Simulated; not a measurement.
# Ru2YSi2, LDA: a self-consistent calculation at fixed positions

Program: an electronic-structure code (development build), plane waves with its own PAW datasets. The cell is a known structure type with other elements put in, at an estimated volume. It was generated, and needn't be a real material.

## Input

Lengths are in Å, energies in eV and positions fractional. Keys for the starting density, mixing and convergence are left out.

```yaml
crystal:
  lattice:
    - [0.0, 4.197952, 0.0]
    - [4.197952, 0.0, 0.0]
    - [2.098976, 2.098976, -4.912528]
  atoms:
    - { symbol: Ru, position: [0.75, 0.25, 0.5] }
    - { symbol: Ru, position: [0.25, 0.75, 0.5] }
    - { symbol: "Y", position: [0.0, 0.0, 0.0] }
    - { symbol: Si, position: [0.369, 0.369, 0.262] }
    - { symbol: Si, position: [0.631, 0.631, 0.738] }
kpoints:
  mp_grid: { grid: [5, 5, 4], shift: [0.5, 0.5, 0.0] }
magnetization:
  spin_polarized: false
scf:
  occupations: { method: fermi_dirac }
  lower_state_search: "off"
hamiltonian:
  pseudopotentials: { kind: paw }
  xc: lda
basis:
  ecutwfc: 420
```

## Result

- Free energy: -16483.8843 eV per cell, -3296.7769 eV per atom (its zero depends on the PAW datasets)
- Energy extrapolated to zero smearing: -16483.8410 eV per cell
- Valence electrons: 51
- k-points at the start of the run: 33
- Spin: not polarised

Electrons near each atom are the smooth valence density's integral over a sphere (radii in Å: Ru 1.40, Y 1.40, Si 1.40). The spheres may overlap, only waves up to 11 Å⁻¹ are summed, and the values aren't ionic charges.

| Atom | Electrons |
|---|---|
| Ru 1 | 15.40 |
| Ru 2 | 15.40 |
| Y 3 | 8.80 |
| Si 4 | 3.84 |
| Si 5 | 3.84 |

Long-wave Fourier components of the smooth valence density, as its integral over the cell times exp(-iG·r), in electrons:

| h k l | d, Å | Re | Im |
|---|---|---|---|
| 0 0 1 | 4.912 | -18.8 | 0.00 |
| 0 1 0 | 3.860 | 4.17 | 0.00 |
| 0 1 1 | 3.860 | 4.18 | 0.00 |
| 1 0 0 | 3.860 | 4.17 | 0.00 |
| 1 0 1 | 3.860 | 4.18 | 0.00 |
| 1 1 1 | 2.968 | -11.9 | 0.00 |
| 1 -1 0 | 2.968 | -11.9 | 0.00 |
| 0 1 2 | 2.582 | 5.33 | 0.00 |
| 0 1 -1 | 2.582 | 5.33 | 0.00 |
| 1 0 2 | 2.582 | 5.33 | 0.00 |
| 1 0 -1 | 2.582 | 5.33 | 0.00 |
| 1 1 0 | 2.541 | 20.3 | 0.00 |
| 1 1 2 | 2.541 | 20.3 | 0.00 |
| 1 -1 1 | 2.541 | 20.3 | 0.00 |

This state isn't known to be the ground state.
